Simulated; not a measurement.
# Rh2Sn4, HSE06: a self-consistent calculation at fixed positions

Program: an electronic-structure code (development build), plane waves with its own PAW datasets. The cell is strained, with displaced atoms. It was generated, and needn't be a real material.

## Input

Lengths are in Å, energies in eV and positions fractional. Keys for the starting density, mixing and convergence are left out.

```yaml
crystal:
  lattice:
    - [-3.166989, 3.019023, 2.741208]
    - [3.183616, -3.041722, 2.785795]
    - [3.20373, 3.078463, -2.766944]
  atoms:
    - { symbol: Rh, position: [0.281912, 0.309444, 0.041536] }
    - { symbol: Rh, position: [0.72199, 0.702508, 0.953963] }
    - { symbol: Sn, position: [0.688871, 0.171785, 0.880553] }
    - { symbol: Sn, position: [0.15171, 0.322351, 0.477761] }
    - { symbol: Sn, position: [0.376564, 0.85987, 0.202613] }
    - { symbol: Sn, position: [0.81293, 0.663807, 0.522421] }
kpoints:
  mp_grid: { grid: [3, 3, 2], shift: [0, 0, 0] }
magnetization:
  spin_polarized: false
scf:
  occupations: { method: fermi_dirac }
hamiltonian:
  pseudopotentials: { kind: paw }
  xc: hse06
basis:
  ecutwfc: 420
```

## Result

The hybrid ran on the mesh above. Its free energy and density were then corrected to a 5×4×4 mesh, by adding the change that a PBE run showed between the two meshes.

- Free energy: -36924.2302 eV per cell, -6154.0384 eV per atom (its zero depends on the PAW datasets)
- Valence electrons: 90
- k-points at the start of the run: 10
- Spin: not polarised

Electrons near each atom are the smooth valence density's integral over a sphere (radii in Å: Rh 1.40, Sn 1.40). The spheres may overlap, only waves up to 11 Å⁻¹ are summed, and the values aren't ionic charges.

| Atom | Electrons |
|---|---|
| Rh 1 | 16.78 |
| Rh 2 | 16.77 |
| Sn 3 | 12.47 |
| Sn 4 | 12.45 |
| Sn 5 | 12.40 |
| Sn 6 | 12.52 |

Long-wave Fourier components of the smooth valence density, as the integral over the cell of the density times exp(-iG·r), in electrons:

| h k l | d, Å | Re | Im |
|---|---|---|---|
| 0 0 1 | 4.436 | 16.2 | -2.49 |
| 1 -1 0 | 4.384 | 17.2 | 3.67 |
| 0 1 0 | 4.192 | -7.28 | -1.23 |
| 1 0 -1 | 4.167 | 3.45 | -0.41 |
| 0 1 -1 | 4.112 | 2.31 | -0.71 |
| 1 0 0 | 4.078 | -6.22 | 3.45 |
| 1 -1 -1 | 3.193 | 0.67 | -1.91 |
| 1 -1 1 | 3.049 | 6.75 | 3.56 |
| 1 1 -1 | 2.763 | 10.3 | 2.94 |
| 0 1 1 | 2.530 | 7.21 | -4.42 |
| 1 0 -2 | 2.526 | 22.7 | 4.36 |
| 1 -2 0 | 2.518 | -29.9 | -0.84 |
| 2 -1 -1 | 2.499 | -14.5 | -2.11 |
| 0 1 -2 | 2.477 | -17.8 | -6.19 |

This state isn't known to be the ground state.
